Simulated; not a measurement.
# Ir2Ce4, r2SCANh: a self-consistent calculation at fixed positions

Program: an electronic-structure code (development build), plane waves with its own PAW datasets. The cell is a known structure type with other elements put in, at an estimated volume. It was generated, and needn't be a real material.

## Input

Lengths are in Å, energies in eV and positions fractional. Keys for the starting density, mixing and convergence are left out.

```yaml
crystal:
  lattice:
    - [6.369932, 0.0, 0.0]
    - [0.0, 6.369932, 0.0]
    - [0.0, 0.0, 4.454696]
  atoms:
    - { symbol: Ir, position: [0.0, 0.0, 0.0] }
    - { symbol: Ir, position: [0.5, 0.5, 0.5] }
    - { symbol: Ce, position: [0.3077, 0.3077, 0.0] }
    - { symbol: Ce, position: [0.1923, 0.8077, 0.5] }
    - { symbol: Ce, position: [0.6923, 0.6923, 0.0] }
    - { symbol: Ce, position: [0.8077, 0.1923, 0.5] }
kpoints:
  mp_grid: { grid: [2, 2, 2], shift: [0, 0, 0] }
magnetization:
  spin_polarized: false
scf:
  occupations: { method: cold, width: 0.031 }
hamiltonian:
  pseudopotentials: { kind: paw }
  xc: r2scanh
basis:
  ecutwfc: 500
```

## Result

The hybrid ran on the mesh above. Its free energy and density were then corrected to a 3×3×4 mesh, by adding the change that an r2SCAN run showed between the two meshes.

- Free energy: -50252.4632 eV per cell, -8375.4105 eV per atom (its zero depends on the PAW datasets)
- Valence electrons: 82
- Spin: not polarised

Electrons near each atom are the smooth valence density's integral over a sphere (radii in Å: Ir 1.40, Ce 1.40). The spheres may overlap, only waves up to 11 Å⁻¹ are summed, and the values aren't ionic charges.

| Atom | Electrons |
|---|---|
| Ir 1 | 16.24 |
| Ir 2 | 16.24 |
| Ce 3 | 9.36 |
| Ce 4 | 9.36 |
| Ce 5 | 9.36 |
| Ce 6 | 9.36 |

Long-wave Fourier components of the smooth valence density, as its integral over the cell times exp(-iG·r), in electrons:

| h k l | d, Å | Re | Im |
|---|---|---|---|
| 1 1 0 | 4.504 | 30.7 | 0.00 |
| 1 -1 0 | 4.504 | 30.7 | 0.00 |
| 0 1 1 | 3.651 | 15.1 | 0.00 |
| 0 1 -1 | 3.651 | 15.1 | 0.00 |
| 1 0 1 | 3.651 | 15.2 | 0.00 |
| 1 0 -1 | 3.651 | 15.2 | 0.00 |
| 0 2 0 | 3.185 | 6.45 | 0.00 |
| 2 0 0 | 3.185 | 6.44 | 0.00 |
| 1 1 1 | 3.167 | -17.1 | 0.00 |
| 1 1 -1 | 3.167 | -17.1 | 0.00 |
| 1 -1 1 | 3.167 | 17.1 | 0.00 |
| 1 -1 -1 | 3.167 | 17.1 | 0.00 |
| 1 2 0 | 2.849 | 10.1 | 0.00 |
| 1 -2 0 | 2.849 | -10.1 | 0.00 |

This state isn't known to be the ground state.
